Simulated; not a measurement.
# Au6In2, a composed functional: a self-consistent calculation at fixed positions

Program: an electronic-structure code (development build), plane waves with its own PAW datasets. The cell is a known structure type with other elements put in, then strained and with its atoms displaced. It was generated, and needn't be a real material.

## Input

Lengths are in Å, energies in eV and positions fractional. Keys for the starting density, mixing and convergence are left out.

```yaml
crystal:
  lattice:
    - [1.528989, -5.048297, -0.052706]
    - [0.027692, 2.743762, -4.479327]
    - [7.191914, 5.199465, 0.0925]
  atoms:
    - { symbol: Au, position: [0.846872, 0.760726, 0.750534] }
    - { symbol: Au, position: [0.270282, 0.344105, 0.748456] }
    - { symbol: Au, position: [0.661921, 0.172053, 0.747586] }
    - { symbol: Au, position: [0.155474, 0.249482, 0.248922] }
    - { symbol: Au, position: [0.783238, 0.692453, 0.254193] }
    - { symbol: Au, position: [0.319375, 0.826764, 0.250818] }
    - { symbol: In, position: [0.99055, 0.981804, 0.005508] }
    - { symbol: In, position: [0.490615, 0.496615, 0.495554] }
kpoints:
  mp_grid: { grid: [2, 2, 1], shift: [0, 0, 0] }
magnetization:
  spin_polarized: false
scf:
  occupations: { method: fermi_dirac }
hamiltonian:
  pseudopotentials: { kind: paw }
  xc: { preset: r2scan0, exx: 0.352 }
basis:
  ecutwfc: 500
```

## Result

The hybrid ran on the mesh above. Its free energy and density were then corrected to a 4×4×2 mesh, by adding the change that an r2SCAN run showed between the two meshes.

- Free energy: -90175.9051 eV per cell, -11271.9881 eV per atom (its zero depends on the PAW datasets)
- Valence electrons: 140
- k-points at the start of the run: 4
- Spin: not polarised

Electrons near each atom are the smooth valence density's integral over a sphere (radii in Å: Au 1.40, In 1.40). The spheres may overlap, only waves up to 11 Å⁻¹ are summed, and the values aren't ionic charges.

| Atom | Electrons |
|---|---|
| Au 1 | 17.96 |
| Au 2 | 17.95 |
| Au 3 | 17.99 |
| Au 4 | 18.03 |
| Au 5 | 18.04 |
| Au 6 | 18.09 |
| In 7 | 11.78 |
| In 8 | 11.77 |

Long-wave Fourier components of the smooth valence density, as its integral over the cell times exp(-iG·r), in electrons:

| h k l | d, Å | Re | Im |
|---|---|---|---|
| 0 0 1 | 8.265 | -0.84 | -0.76 |
| 0 1 0 | 4.511 | 1.36 | 2.51 |
| 1 0 0 | 4.492 | 3.99 | -1.20 |
| 1 -1 -1 | 4.487 | -1.61 | -1.32 |
| 1 0 -1 | 4.358 | 40.9 | 7.16 |
| 0 1 1 | 4.282 | 41.9 | -0.85 |
| 1 -1 0 | 4.233 | 40.0 | -2.60 |
| 0 0 2 | 4.133 | -68.6 | -0.05 |
| 1 -1 -2 | 3.706 | -2.64 | 1.58 |
| 0 1 -1 | 3.701 | -3.53 | 2.96 |
| 1 0 1 | 3.633 | -2.02 | -5.19 |
| 1 0 -2 | 3.430 | -2.87 | 1.81 |
| 0 1 2 | 3.348 | -2.72 | -1.77 |
| 1 -1 1 | 3.311 | 1.23 | -0.09 |

This state isn't known to be the ground state.
